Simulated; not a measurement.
# La2Fe2As2O2, PBE +U: a self-consistent calculation at fixed positions

Program: an electronic-structure code (development build), plane waves with its own PAW datasets. The cell matches entry 4107570 of the Crystallography Open Database, at 1.042 times its volume per atom.

## Input

Lengths are in Å, energies in eV and positions fractional. Keys for the starting density, mixing and convergence are left out.

```yaml
crystal:
  lattice:
    - [4.091133, 0.0, 0.0]
    - [0.0, 4.091133, 0.0]
    - [0.0, 0.0, 8.861774]
  atoms:
    - { symbol: La, position: [0.25, 0.25, 0.14154] }
    - { symbol: La, position: [0.75, 0.75, 0.85846] }
    - { symbol: Fe, position: [0.75, 0.25, 0.5], spin: 4, spin_axis: [-0.73904, 0.28627, -0.60981] }
    - { symbol: Fe, position: [0.25, 0.75, 0.5], spin: 4, spin_axis: [-0.7754, 0.49783, -0.38849] }
    - { symbol: As, position: [0.25, 0.25, 0.6512] }
    - { symbol: As, position: [0.75, 0.75, 0.3488] }
    - { symbol: O, position: [0.75, 0.25, 0.0] }
    - { symbol: O, position: [0.25, 0.75, 0.0] }
kpoints:
  mp_grid: { grid: [5, 5, 2], shift: [0.5, 0.5, 0.5] }
magnetization:
  noncollinear: true
  spin_orbit: false
scf:
  occupations: { method: methfessel_paxton, width: 0.0648 }
hamiltonian:
  pseudopotentials: { kind: paw }
  xc: pbe
  hubbard:
    projectors: all-electron-ortho-atomic
    sites: [{ species: Fe, l: d, u: 3.22, j: 0.52 }]
basis:
  ecutwfc: 420
```

## Result

- Free energy: -32314.4743 eV per cell, -4039.3093 eV per atom (its zero depends on the PAW datasets)
- Energy extrapolated to zero smearing: -32314.4739 eV per cell
- Valence electrons: 96
- k-points at the start of the run: 50
- Spin: spinor wavefunctions
- Total spin moment of the cell: about (0.0, 0.0, 0.0) μB

Electrons near each atom are the smooth valence density's integral over a sphere (radii in Å: La 1.40, Fe 1.40, As 1.40, O 0.95). The spheres may overlap, only waves up to 11 Å⁻¹ are summed, and the values aren't ionic charges. The spin moments are the program's own, under a smooth weight round each atom that overlaps its neighbours', so an atom can show some of a neighbour's spin and they needn't add up to the total.

| Atom | Electrons | Spin moment (x, y, z), μB |
|---|---|---|
| La 1 | 8.25 | 0.00, 0.00, 0.00 |
| La 2 | 8.25 | 0.00, 0.00, 0.00 |
| Fe 3 | 15.60 | -2.03, 1.06, -1.33 |
| Fe 4 | 15.60 | 2.02, -1.05, 1.33 |
| As 5 | 14.32 | 0.01, -0.01, 0.01 |
| As 6 | 14.32 | -0.02, 0.01, -0.01 |
| O 7 | 5.69 | 0.00, 0.00, 0.00 |
| O 8 | 5.69 | 0.00, 0.00, 0.00 |

Eigenvalues of the Hubbard occupation matrices (spin and orbital together):

- Fe 3 3d: 0.09 0.13 0.16 0.72 0.81 0.94 0.94 0.96 0.97 0.98
- Fe 4 3d: 0.09 0.13 0.16 0.73 0.81 0.93 0.94 0.96 0.97 0.98

Long-wave Fourier components of the smooth valence density, as its integral over the cell times exp(-iG·r), in electrons:

| h k l | d, Å | Re | Im |
|---|---|---|---|
| 0 0 1 | 8.862 | -23.3 | 0.00 |
| 0 0 2 | 4.431 | 27.1 | 0.00 |
| 1 0 0 | 4.091 | 0.03 | 0.00 |
| 0 1 1 | 3.714 | 10.1 | 0.00 |
| 0 1 -1 | 3.714 | -10.1 | 0.00 |
| 1 0 1 | 3.714 | 9.99 | 0.00 |
| 1 0 -1 | 3.714 | -10.1 | 0.00 |
| 0 1 2 | 3.006 | -27.1 | 0.00 |
| 0 1 -2 | 3.006 | 27.1 | 0.00 |
| 1 0 2 | 3.006 | -26.9 | 0.00 |
| 1 0 -2 | 3.006 | 27.0 | 0.00 |
| 0 0 3 | 2.954 | -1.45 | 0.00 |
| 1 1 0 | 2.893 | 3.94 | 0.00 |
| 1 -1 0 | 2.893 | -3.94 | 0.00 |

This state isn't known to be the ground state.
